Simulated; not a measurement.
# P4Fe4Co4, PBE: a self-consistent calculation at fixed positions

Program: an electronic-structure code (development build), plane waves with its own PAW datasets. The cell is a known structure type with other elements put in, then strained and with its atoms displaced. It was generated, and needn't be a real material.

## Input

Lengths are in Å, energies in eV and positions fractional. Keys for the starting density, mixing and convergence are left out.

```yaml
crystal:
  lattice:
    - [5.737768, 0.016933, -0.067341]
    - [0.009981, 3.396844, 0.018677]
    - [-0.076173, 0.03584, 6.453194]
  atoms:
    - { symbol: P, position: [0.237571, 0.249867, 0.116183] }
    - { symbol: P, position: [0.2579, 0.781828, 0.630188] }
    - { symbol: P, position: [0.746446, 0.269284, 0.384641] }
    - { symbol: P, position: [0.737947, 0.741163, 0.878224] }
    - { symbol: Fe, position: [0.959699, 0.24879, 0.67246] }
    - { symbol: Fe, position: [0.510307, 0.727623, 0.162755] }
    - { symbol: Fe, position: [0.467242, 0.257298, 0.820397] }
    - { symbol: Fe, position: [0.036843, 0.726161, 0.336556] }
    - { symbol: Co, position: [0.856859, 0.199453, 0.077241] }
    - { symbol: Co, position: [0.658068, 0.733898, 0.567099] }
    - { symbol: Co, position: [0.352409, 0.241526, 0.430576] }
    - { symbol: Co, position: [0.142533, 0.727065, 0.938376] }
kpoints:
  mp_grid: { grid: [3, 5, 3], shift: [0.0, 0.5, 0.0] }
magnetization:
  spin_polarized: false
scf:
  occupations: { method: fermi_dirac }
  lower_state_search: "off"
hamiltonian:
  pseudopotentials: { kind: paw }
  xc: pbe
basis:
  ecutwfc: 420
```

## Result

- Free energy: -41454.0106 eV per cell, -3454.5009 eV per atom (its zero depends on the PAW datasets)
- Energy extrapolated to zero smearing: -41453.6808 eV per cell
- Valence electrons: 152
- k-points at the start of the run: 23
- Spin: not polarised

Electrons near each atom are the smooth valence density's integral over a sphere (radii in Å: P 1.39, Fe 1.40, Co 1.39). The spheres may overlap, only waves up to 11 Å⁻¹ are summed, and the values aren't ionic charges.

| Atom | Electrons |
|---|---|
| P 1 | 5.90 |
| P 2 | 5.65 |
| P 3 | 5.81 |
| P 4 | 5.68 |
| Fe 5 | 16.20 |
| Fe 6 | 16.20 |
| Fe 7 | 16.29 |
| Fe 8 | 16.21 |
| Co 9 | 17.70 |
| Co 10 | 17.90 |
| Co 11 | 17.71 |
| Co 12 | 17.85 |

Long-wave Fourier components of the smooth valence density, as its integral over the cell times exp(-iG·r), in electrons:

| h k l | d, Å | Re | Im |
|---|---|---|---|
| 0 0 1 | 6.452 | -0.54 | -0.10 |
| 1 0 0 | 5.737 | 0.80 | -1.09 |
| 1 0 -1 | 4.338 | 8.86 | -1.13 |
| 1 0 1 | 4.238 | 3.63 | -2.87 |
| 0 1 0 | 3.397 | -2.37 | 0.20 |
| 0 0 2 | 3.226 | 9.14 | -2.11 |
| 0 1 1 | 3.019 | 16.2 | 0.99 |
| 0 1 -1 | 2.992 | -12.2 | 2.11 |
| 1 1 0 | 2.930 | 3.01 | 3.19 |
| 1 -1 0 | 2.915 | 1.24 | 2.08 |
| 2 0 0 | 2.868 | 20.8 | 3.63 |
| 1 0 -2 | 2.841 | -29.2 | -0.34 |
| 1 0 2 | 2.784 | 32.1 | 0.33 |
| 1 -1 -1 | 2.678 | -25.8 | 5.63 |

This state isn't known to be the ground state.
